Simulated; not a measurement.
# Sr2V2O6, r2SCAN +U: a self-consistent calculation at fixed positions

Program: an electronic-structure code (development build), plane waves with its own PAW datasets. The cell matches entry 1512118 of the Crystallography Open Database, at 0.965 times its volume per atom.

## Input

Lengths are in Å, energies in eV and positions fractional. Keys for the starting density, mixing and convergence are left out.

```yaml
crystal:
  lattice:
    - [7.59401522, 0.0, 0.0]
    - [0.0, 3.79700761, 0.0]
    - [0.0, 0.0, 3.79700761]
  atoms:
    - { symbol: Sr, position: [0.0, 0.0, 0.0] }
    - { symbol: Sr, position: [0.5, 0.0, 0.0] }
    - { symbol: V, position: [0.25, 0.5, 0.5] }
    - { symbol: V, position: [0.75, 0.5, 0.5] }
    - { symbol: O, position: [0.25, 0.0, 0.5] }
    - { symbol: O, position: [0.75, 0.0, 0.5] }
    - { symbol: O, position: [0.0, 0.5, 0.5] }
    - { symbol: O, position: [0.5, 0.5, 0.5] }
    - { symbol: O, position: [0.25, 0.5, 0.0] }
    - { symbol: O, position: [0.75, 0.5, 0.0] }
kpoints:
  mp_grid: { grid: [3, 5, 5], shift: [0.5, 0.5, 0.5] }
magnetization:
  spin_polarized: true
scf:
  occupations: { method: methfessel_paxton, width: 0.0706 }
hamiltonian:
  pseudopotentials: { kind: paw }
  xc: r2scan
  hubbard:
    projectors: all-electron-ortho-atomic
    sites: [{ species: V, l: d, u: 3.92, j: 0.57 }]
basis:
  ecutwfc: 500
```

## Result

- Free energy: -16364.5140 eV per cell, -1636.4514 eV per atom (its zero depends on the PAW datasets)
- Energy extrapolated to zero smearing: -16364.5140 eV per cell
- Valence electrons: 82
- k-points at the start of the run: 38 (the crystal's symmetry wasn't imposed)
- Spin: collinear
- Total spin moment of the cell: about 2.0 μB

Electrons near each atom are the smooth valence density's integral over a sphere (radii in Å: Sr 1.40, V 1.40, O 0.95). The spheres may overlap, only waves up to 11 Å⁻¹ are summed, and the values aren't ionic charges. The spin moments are the program's own, from other spheres that don't overlap.

| Atom | Electrons | Spin moment, μB |
|---|---|---|
| Sr 1 | 8.11 | 0.00 |
| Sr 2 | 8.11 | 0.00 |
| V 3 | 13.63 | 0.81 |
| V 4 | 13.63 | 0.81 |
| O 5 | 5.83 | -0.01 |
| O 6 | 5.83 | -0.01 |
| O 7 | 5.83 | 0.00 |
| O 8 | 5.83 | 0.00 |
| O 9 | 5.83 | -0.01 |
| O 10 | 5.83 | -0.01 |

Long-wave Fourier components of the smooth valence density, as its integral over the cell times exp(-iG·r), in electrons:

| h k l | d, Å | Re | Im |
|---|---|---|---|
| 0 0 1 | 3.797 | -17.2 | 0.00 |
| 0 1 0 | 3.797 | -17.2 | 0.00 |
| 2 0 0 | 3.797 | -17.0 | 0.00 |
| 0 1 1 | 2.685 | 14.6 | 0.00 |
| 0 1 -1 | 2.685 | 14.6 | 0.00 |
| 2 0 1 | 2.685 | 14.5 | 0.00 |
| 2 0 -1 | 2.685 | 14.5 | 0.00 |
| 2 1 0 | 2.685 | 14.5 | 0.00 |
| 2 -1 0 | 2.685 | 14.5 | 0.00 |
| 1 1 1 | 2.531 | 0.00 | 0.11 |
| 1 1 -1 | 2.531 | 0.00 | -0.11 |
| 1 -1 1 | 2.531 | 0.00 | -0.11 |
| 1 -1 -1 | 2.531 | 0.00 | 0.11 |
| 2 1 1 | 2.192 | 14.0 | 0.00 |

This state isn't known to be the ground state.
